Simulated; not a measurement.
# V2O8Cs4Na2, a composed functional: a self-consistent calculation at fixed positions

Program: an electronic-structure code (development build), plane waves with its own PAW datasets. The cell is disordered. It was generated, and needn't be a real material.

## Input

Lengths are in Å, energies in eV and positions fractional. Keys for the starting density, mixing and convergence are left out.

```yaml
crystal:
  lattice:
    - [7.535473, -0.978779, 0.130096]
    - [0.223855, 7.14607, 0.370632]
    - [1.3737, -0.916929, 6.263972]
  atoms:
    - { symbol: V, position: [0.886997, 0.217594, 0.125612] }
    - { symbol: V, position: [0.104151, 0.69681, 0.254846] }
    - { symbol: O, position: [0.775828, 0.467501, 0.330202] }
    - { symbol: O, position: [0.061027, 0.463481, 0.473988] }
    - { symbol: Cs, position: [0.238984, 0.258371, 0.692493] }
    - { symbol: Cs, position: [0.01826, 0.759438, 0.785868] }
    - { symbol: O, position: [0.965963, 0.939604, 0.190887] }
    - { symbol: O, position: [0.285378, 0.590654, 0.473545] }
    - { symbol: Na, position: [0.232451, 0.156997, 0.185255] }
    - { symbol: Na, position: [0.434108, 0.587981, 0.98273] }
    - { symbol: O, position: [0.699879, 0.963753, 0.916373] }
    - { symbol: O, position: [0.496168, 0.35602, 0.177281] }
    - { symbol: O, position: [0.400632, 0.905182, 0.048194] }
    - { symbol: O, position: [0.715042, 0.663817, 0.619893] }
    - { symbol: Cs, position: [0.592967, 0.882173, 0.35688] }
    - { symbol: Cs, position: [0.738961, 0.294249, 0.707809] }
kpoints:
  mp_grid: { grid: [3, 3, 3], shift: [0.0, 0.0, 0.5] }
magnetization:
  spin_polarized: false
scf:
  occupations: { method: gaussian, width: 0.0641 }
  lower_state_search: "off"
hamiltonian:
  pseudopotentials: { kind: paw }
  xc:
    exchange: { pbe: { weight: 1.0, kappa: 0.466, mu: 0.2463 } }
    correlation: lda
basis:
  ecutwfc: 420
```

## Result

- Free energy: -36429.5142 eV per cell, -2276.8446 eV per atom (its zero depends on the PAW datasets)
- Energy extrapolated to zero smearing: -36429.4876 eV per cell
- Valence electrons: 128
- k-points at the start of the run: 14
- Spin: not polarised

Electrons near each atom are the smooth valence density's integral over a sphere (radii in Å: V 1.40, O 0.95, Cs 1.40, Na 1.40). The spheres may overlap, only waves up to 11 Å⁻¹ are summed, and the values aren't ionic charges.

| Atom | Electrons |
|---|---|
| V 1 | 11.62 |
| V 2 | 11.56 |
| O 3 | 5.34 |
| O 4 | 5.43 |
| Cs 5 | 6.72 |
| Cs 6 | 6.77 |
| O 7 | 5.53 |
| O 8 | 5.37 |
| Na 9 | 8.41 |
| Na 10 | 8.36 |
| O 11 | 5.34 |
| O 12 | 5.37 |
| O 13 | 5.39 |
| O 14 | 5.35 |
| Cs 15 | 6.74 |
| Cs 16 | 6.75 |

Long-wave Fourier components of the smooth valence density, as its integral over the cell times exp(-iG·r), in electrons:

| h k l | d, Å | Re | Im |
|---|---|---|---|
| 1 0 0 | 7.345 | 9.47 | -0.86 |
| 0 1 0 | 7.111 | -7.41 | 2.96 |
| 0 0 1 | 6.268 | 9.16 | -24.4 |
| 1 0 1 | 5.455 | -14.8 | -8.11 |
| 1 -1 0 | 5.323 | -4.53 | 6.52 |
| 1 1 0 | 4.920 | 6.55 | 3.51 |
| 0 1 -1 | 4.857 | 20.1 | -2.18 |
| 1 -1 1 | 4.586 | 3.17 | 11.6 |
| 0 1 1 | 4.562 | 16.5 | -8.76 |
| 1 0 -1 | 4.289 | 1.35 | 7.90 |
| 1 1 1 | 4.109 | 15.2 | -11.0 |
| 1 -1 -1 | 3.677 | 8.13 | -0.39 |
| 2 0 0 | 3.673 | -3.76 | 0.24 |
| 1 1 -1 | 3.668 | 17.5 | 5.33 |

This state isn't known to be the ground state.
